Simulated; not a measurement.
# Sn8Rh2Tb2Pb, r2SCAN: a self-consistent calculation at fixed positions

Program: an electronic-structure code (development build), plane waves with its own PAW datasets. The cell is a crystal's, with a point defect. It was generated, and needn't be a real material.

## Input

Lengths are in Å, energies in eV and positions fractional. Keys for the starting density, mixing and convergence are left out.

```yaml
crystal:
  lattice:
    - [-0.047796, 7.204577, 0.007146]
    - [7.146679, -0.047796, -0.162639]
    - [3.686524, 3.572368, -6.230159]
  atoms:
    - { symbol: Sn, position: [0.713969, 0.532956, 0.274167] }
    - { symbol: Sn, position: [0.544325, 0.015748, 0.250316] }
    - { symbol: Sn, position: [0.047905, 0.213477, 0.27136] }
    - { symbol: Sn, position: [0.172773, 0.701709, 0.286684] }
    - { symbol: Sn, position: [0.813571, 0.266889, 0.741286] }
    - { symbol: Sn, position: [0.006455, 0.844229, 0.688543] }
    - { symbol: Sn, position: [0.530834, 0.010086, 0.696462] }
    - { symbol: Sn, position: [0.290642, 0.501329, 0.718058] }
    - { symbol: Rh, position: [0.222921, 0.212022, 0.532823] }
    - { symbol: Rh, position: [0.744522, 0.744603, 0.516488] }
    - { symbol: Tb, position: [0.017464, 0.007492, 0.995901] }
    - { symbol: Tb, position: [0.499624, 0.498047, 0.039179] }
    - { symbol: Pb, position: [0.91516, 0.392823, 0.894271] }
kpoints:
  mp_grid: { grid: [3, 3, 3], shift: [0.5, 0.0, 0.0] }
magnetization:
  spin_polarized: false
scf:
  occupations: { method: fermi_dirac }
  lower_state_search: standard
hamiltonian:
  pseudopotentials: { kind: paw }
  xc: r2scan
basis:
  ecutwfc: 500
```

## Result

- Free energy: -92957.1018 eV per cell, -7150.5463 eV per atom (its zero depends on the PAW datasets)
- Energy extrapolated to zero smearing: -92956.8962 eV per cell
- Valence electrons: 198
- k-points at the start of the run: 14
- Spin: not polarised

Electrons near each atom are the smooth valence density's integral over a sphere (radii in Å: Sn 1.40, Rh 1.40, Tb 1.40, Pb 1.40). The spheres may overlap, only waves up to 11 Å⁻¹ are summed, and the values aren't ionic charges.

| Atom | Electrons |
|---|---|
| Sn 1 | 12.17 |
| Sn 2 | 12.22 |
| Sn 3 | 12.22 |
| Sn 4 | 12.18 |
| Sn 5 | 12.77 |
| Sn 6 | 12.40 |
| Sn 7 | 12.13 |
| Sn 8 | 12.46 |
| Rh 9 | 16.28 |
| Rh 10 | 16.04 |
| Tb 11 | 17.05 |
| Tb 12 | 16.89 |
| Pb 13 | 13.03 |

Long-wave Fourier components of the smooth valence density, as its integral over the cell times exp(-iG·r), in electrons:

| h k l | d, Å | Re | Im |
|---|---|---|---|
| 0 1 1 | 6.299 | -1.46 | -7.38 |
| 1 0 0 | 6.220 | 16.8 | 6.49 |
| 1 0 1 | 6.212 | 1.20 | 15.0 |
| 0 0 1 | 6.148 | -5.95 | 7.04 |
| 0 1 0 | 6.058 | -1.33 | -9.47 |
| 1 -1 0 | 5.106 | 23.9 | 4.96 |
| 1 1 1 | 5.038 | 33.6 | -6.53 |
| 1 -1 -1 | 3.994 | 3.35 | 8.48 |
| 1 1 2 | 3.957 | 16.6 | -11.3 |
| 1 -1 1 | 3.865 | -10.0 | -3.89 |
| 1 1 0 | 3.840 | 4.06 | -10.5 |
| 0 1 2 | 3.626 | 5.60 | -7.07 |
| 2 0 1 | 3.602 | 16.8 | 7.79 |
| 0 2 1 | 3.570 | 21.0 | 10.1 |

This state isn't known to be the ground state.
